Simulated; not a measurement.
# S8Tl4Au2P2, PBE: a self-consistent calculation at fixed positions

Program: an electronic-structure code (development build), plane waves with its own PAW datasets. The cell is strained, with displaced atoms. It was generated, and needn't be a real material.

## Input

Lengths are in Å, energies in eV and positions fractional. Keys for the starting density, mixing and convergence are left out.

```yaml
crystal:
  lattice:
    - [6.583957, 0.054941, 0.007497]
    - [0.056728, 6.734777, 0.03382]
    - [-0.616924, 0.041279, 9.109255]
  atoms:
    - { symbol: S, position: [0.885308, 0.494127, 0.222254] }
    - { symbol: S, position: [0.127806, 0.983893, 0.7624] }
    - { symbol: S, position: [0.137728, 0.51445, 0.783957] }
    - { symbol: S, position: [0.877894, 0.991342, 0.236607] }
    - { symbol: Tl, position: [0.420765, 0.245906, 0.148856] }
    - { symbol: Tl, position: [0.57606, 0.772993, 0.84055] }
    - { symbol: S, position: [0.292687, 0.264852, 0.509119] }
    - { symbol: S, position: [0.714669, 0.748842, 0.482592] }
    - { symbol: Au, position: [0.965956, 0.485473, 0.003015] }
    - { symbol: Au, position: [0.992355, 0.01667, 0.994043] }
    - { symbol: P, position: [0.278988, 0.237172, 0.706334] }
    - { symbol: P, position: [0.694867, 0.757718, 0.256443] }
    - { symbol: Tl, position: [0.788056, 0.245416, 0.537001] }
    - { symbol: Tl, position: [0.226921, 0.75905, 0.469054] }
    - { symbol: S, position: [0.561193, 0.230929, 0.857133] }
    - { symbol: S, position: [0.454214, 0.752271, 0.152066] }
kpoints:
  mp_grid: { grid: [3, 3, 2], shift: [0.5, 0.5, 0.0] }
magnetization:
  spin_polarized: false
scf:
  occupations: { method: fermi_dirac }
  lower_state_search: "off"
hamiltonian:
  pseudopotentials: { kind: paw }
  xc: pbe
basis:
  ecutwfc: 420
```

## Result

- Free energy: -80806.5871 eV per cell, -5050.4117 eV per atom (its zero depends on the PAW datasets)
- Energy extrapolated to zero smearing: -80806.5866 eV per cell
- Valence electrons: 148
- k-points at the start of the run: 10
- Spin: not polarised

Electrons near each atom are the smooth valence density's integral over a sphere (radii in Å: S 1.32, Tl 1.40, Au 1.40, P 1.39). The spheres may overlap, only waves up to 11 Å⁻¹ are summed, and the values aren't ionic charges.

| Atom | Electrons |
|---|---|
| S 1 | 5.66 |
| S 2 | 5.49 |
| S 3 | 5.37 |
| S 4 | 5.53 |
| Tl 5 | 11.14 |
| Tl 6 | 11.14 |
| S 7 | 5.68 |
| S 8 | 5.39 |
| Au 9 | 18.07 |
| Au 10 | 17.83 |
| P 11 | 5.60 |
| P 12 | 5.97 |
| Tl 13 | 11.13 |
| Tl 14 | 11.13 |
| S 15 | 5.26 |
| S 16 | 5.73 |

Long-wave Fourier components of the smooth valence density, as the integral over the cell of the density times exp(-iG·r), in electrons:

| h k l | d, Å | Re | Im |
|---|---|---|---|
| 0 0 1 | 9.110 | 23.3 | 0.58 |
| 0 1 0 | 6.734 | 3.42 | -2.31 |
| 1 0 0 | 6.569 | 18.4 | 3.87 |
| 1 0 -1 | 5.505 | 10.9 | 4.58 |
| 0 1 1 | 5.441 | 1.65 | -0.85 |
| 0 1 -1 | 5.389 | -2.05 | -5.60 |
| 1 0 1 | 5.167 | 22.0 | 5.23 |
| 1 1 0 | 4.744 | -2.16 | -5.25 |
| 1 -1 0 | 4.662 | -0.93 | 2.20 |
| 0 0 2 | 4.555 | 25.1 | -1.05 |
| 1 1 -1 | 4.280 | -18.8 | -4.99 |
| 1 -1 -1 | 4.244 | 16.8 | 1.14 |
| 1 1 1 | 4.138 | -7.89 | -2.16 |
| 1 -1 1 | 4.061 | 3.44 | -1.42 |

This state isn't known to be the ground state.
